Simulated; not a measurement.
# SLu, PBE: a self-consistent calculation at fixed positions

Program: an electronic-structure code (development build), plane waves with its own PAW datasets. The cell matches entry 1539769 of the Crystallography Open Database, at 1.000 times its volume per atom.

## Input

Lengths are in Å, energies in eV and positions fractional. Keys for the starting density, mixing and convergence are left out.

```yaml
crystal:
  lattice:
    - [0.0, 2.677666, 2.677666]
    - [2.677666, 0.0, 2.677666]
    - [2.677666, 2.677666, 0.0]
  atoms:
    - { symbol: S, position: [0.5, 0.5, 0.5] }
    - { symbol: Lu, position: [0.0, 0.0, 0.0] }
kpoints:
  mp_grid: { grid: [6, 6, 6], shift: [0.0, 0.0, 0.0] }
magnetization:
  spin_polarized: false
scf:
  occupations: { method: gaussian, width: 0.0281 }
  lower_state_search: "off"
hamiltonian:
  pseudopotentials: { kind: paw }
  xc: pbe
basis:
  ecutwfc: 420
```

## Result

- Free energy: -15638.1384 eV per cell, -7819.0692 eV per atom (its zero depends on the PAW datasets)
- Energy extrapolated to zero smearing: -15638.1381 eV per cell
- Valence electrons: 31
- k-points at the start of the run: 16
- Spin: not polarised

Electrons near each atom are the smooth valence density's integral over a sphere (radii in Å: S 1.32, Lu 1.40). The spheres may overlap, only waves up to 11 Å⁻¹ are summed, and the values aren't ionic charges.

| Atom | Electrons |
|---|---|
| S 1 | 5.59 |
| Lu 2 | 23.03 |

Long-wave Fourier components of the smooth valence density, as its integral over the cell times exp(-iG·r), in electrons:

| h k l | d, Å | Re | Im |
|---|---|---|---|
| 0 0 1 | 3.092 | 14.7 | 0.00 |
| 0 1 0 | 3.092 | 14.7 | 0.00 |
| 1 0 0 | 3.092 | 14.7 | 0.00 |
| 1 1 1 | 3.092 | 14.7 | 0.00 |
| 0 1 1 | 2.678 | 18.1 | 0.00 |
| 1 0 1 | 2.678 | 18.1 | 0.00 |
| 1 1 0 | 2.678 | 18.1 | 0.00 |
| 0 1 -1 | 1.893 | 12.4 | 0.00 |
| 1 0 -1 | 1.893 | 12.4 | 0.00 |
| 1 1 2 | 1.893 | 12.4 | 0.00 |
| 1 2 1 | 1.893 | 12.4 | 0.00 |
| 1 -1 0 | 1.893 | 12.4 | 0.00 |
| 2 1 1 | 1.893 | 12.4 | 0.00 |
| 0 1 2 | 1.615 | 9.53 | 0.00 |

This state isn't known to be the ground state.
